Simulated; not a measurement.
# Ca2S2, r2SCAN: a self-consistent calculation at fixed positions

Program: an electronic-structure code (development build), plane waves with its own PAW datasets. The cell is a slab in vacuum. It was generated, and needn't be a real material.

## Input

Lengths are in Å, energies in eV and positions fractional. Keys for the starting density, mixing and convergence are left out.

```yaml
crystal:
  lattice:
    - [4.027636, 0.0, 0.0]
    - [2.007428, -3.498323, 0.0]
    - [0.0, 0.0, 21.83781373]
  atoms:
    - { symbol: Ca, position: [0.234321, 0.303896, 0.45382484] }
    - { symbol: Ca, position: [0.6064, 0.517149, 0.6107669] }
    - { symbol: S, position: [0.613474, 0.593309, 0.3892331] }
    - { symbol: S, position: [0.977458, 0.995495, 0.52339834] }
kpoints:
  mp_grid: { grid: [5, 5, 1], shift: [0.5, 0.5, 0.0] }
magnetization:
  spin_polarized: false
scf:
  occupations: { method: fermi_dirac }
  lower_state_search: "off"
hamiltonian:
  pseudopotentials: { kind: paw }
  xc: r2scan
efield:
  axis: 3
  dipole_correction: true
basis:
  ecutwfc: 500
```

## Result

- Free energy: -5459.4203 eV per cell, -1364.8551 eV per atom (its zero depends on the PAW datasets)
- Energy extrapolated to zero smearing: -5459.3311 eV per cell
- Valence electrons: 32
- k-points at the start of the run: 13
- Spin: not polarised

Electrons near each atom are the smooth valence density's integral over a sphere (radii in Å: Ca 1.40, S 1.32). The spheres may overlap, only waves up to 11 Å⁻¹ are summed, and the values aren't ionic charges.

| Atom | Electrons |
|---|---|
| Ca 1 | 8.59 |
| Ca 2 | 8.33 |
| S 3 | 5.15 |
| S 4 | 5.38 |

Long-wave Fourier components of the smooth valence density, as its integral over the cell times exp(-iG·r), in electrons:

| h k l | d, Å | Re | Im |
|---|---|---|---|
| 0 0 1 | 21.838 | -27.3 | 0.48 |
| 0 0 2 | 10.919 | 15.9 | -0.03 |
| 0 0 3 | 7.279 | -3.61 | -1.46 |
| 0 0 4 | 5.460 | -4.57 | 3.44 |
| 0 0 5 | 4.368 | 6.67 | -5.23 |
| 0 0 6 | 3.640 | -4.11 | 6.16 |
| 0 1 0 | 3.498 | -7.61 | -3.36 |
| 1 0 0 | 3.493 | -3.34 | 0.22 |
| 1 1 0 | 3.488 | 2.58 | -5.47 |
| 0 1 1 | 3.454 | 4.51 | 2.61 |
| 0 1 -1 | 3.454 | 6.45 | 4.72 |
| 1 0 1 | 3.450 | -1.20 | -0.28 |
| 1 0 -1 | 3.450 | 4.65 | 2.10 |
| 1 1 1 | 3.444 | -0.42 | 8.26 |

This state isn't known to be the ground state.
